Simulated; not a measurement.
# Rb4P6, r2SCAN: a self-consistent calculation at fixed positions

Program: an electronic-structure code (development build), plane waves with its own PAW datasets. The cell is a known structure type with other elements put in, at an estimated volume. It was generated, and needn't be a real material.

## Input

Lengths are in Å, energies in eV and positions fractional. Keys for the starting density, mixing and convergence are left out.

```yaml
crystal:
  lattice:
    - [-4.882172, 0.0, 4.620732]
    - [4.882172, 0.0, 4.620732]
    - [0.0, 7.34333, 4.620732]
  atoms:
    - { symbol: Rb, position: [0.75, 0.25, 0.5] }
    - { symbol: Rb, position: [0.25, 0.75, 0.5] }
    - { symbol: P, position: [0.1246, 0.1246, 0.1424] }
    - { symbol: P, position: [0.267, 0.267, 0.8576] }
    - { symbol: P, position: [0.8754, 0.8754, 0.8576] }
    - { symbol: P, position: [0.733, 0.733, 0.1424] }
    - { symbol: P, position: [0.8565, 0.8565, 0.287] }
    - { symbol: P, position: [0.1435, 0.1435, 0.713] }
    - { symbol: Rb, position: [0.71227, 0.28773, 0.0] }
    - { symbol: Rb, position: [0.28773, 0.71227, 0.0] }
kpoints:
  mp_grid: { grid: [3, 3, 3], shift: [0.0, 0.0, 0.5] }
magnetization:
  spin_polarized: false
scf:
  occupations: { method: fermi_dirac, width: 0.0849 }
  lower_state_search: "off"
hamiltonian:
  pseudopotentials: { kind: paw }
  xc: r2scan
basis:
  ecutwfc: 500
```

## Result

- Free energy: -17672.4635 eV per cell, -1767.2463 eV per atom (its zero depends on the PAW datasets)
- Energy extrapolated to zero smearing: -17672.4634 eV per cell
- Valence electrons: 66
- k-points at the start of the run: 8
- Spin: not polarised

Electrons near each atom are the smooth valence density's integral over a sphere (radii in Å: Rb 1.40, P 1.39). The spheres may overlap, only waves up to 11 Å⁻¹ are summed, and the values aren't ionic charges.

| Atom | Electrons |
|---|---|
| Rb 1 | 7.45 |
| Rb 2 | 7.45 |
| P 3 | 4.86 |
| P 4 | 4.86 |
| P 5 | 4.86 |
| P 6 | 4.86 |
| P 7 | 4.84 |
| P 8 | 4.84 |
| Rb 9 | 7.47 |
| Rb 10 | 7.47 |

Long-wave Fourier components of the smooth valence density, as its integral over the cell times exp(-iG·r), in electrons:

| h k l | d, Å | Re | Im |
|---|---|---|---|
| 0 0 1 | 7.343 | 8.79 | 0.00 |
| 0 1 0 | 6.105 | 6.39 | 0.00 |
| 0 1 1 | 6.105 | 6.39 | 0.00 |
| 1 0 0 | 6.105 | 6.39 | 0.00 |
| 1 0 1 | 6.105 | 6.39 | 0.00 |
| 1 -1 0 | 4.882 | -3.44 | 0.00 |
| 1 1 1 | 4.621 | -3.95 | 0.00 |
| 1 -1 1 | 4.066 | 6.93 | 0.00 |
| 1 -1 -1 | 4.066 | 6.93 | 0.00 |
| 0 1 2 | 3.955 | -6.94 | 0.00 |
| 0 1 -1 | 3.955 | -6.94 | 0.00 |
| 1 0 2 | 3.955 | -6.94 | 0.00 |
| 1 0 -1 | 3.955 | -6.94 | 0.00 |
| 1 1 0 | 3.911 | 14.8 | 0.00 |

This state isn't known to be the ground state.
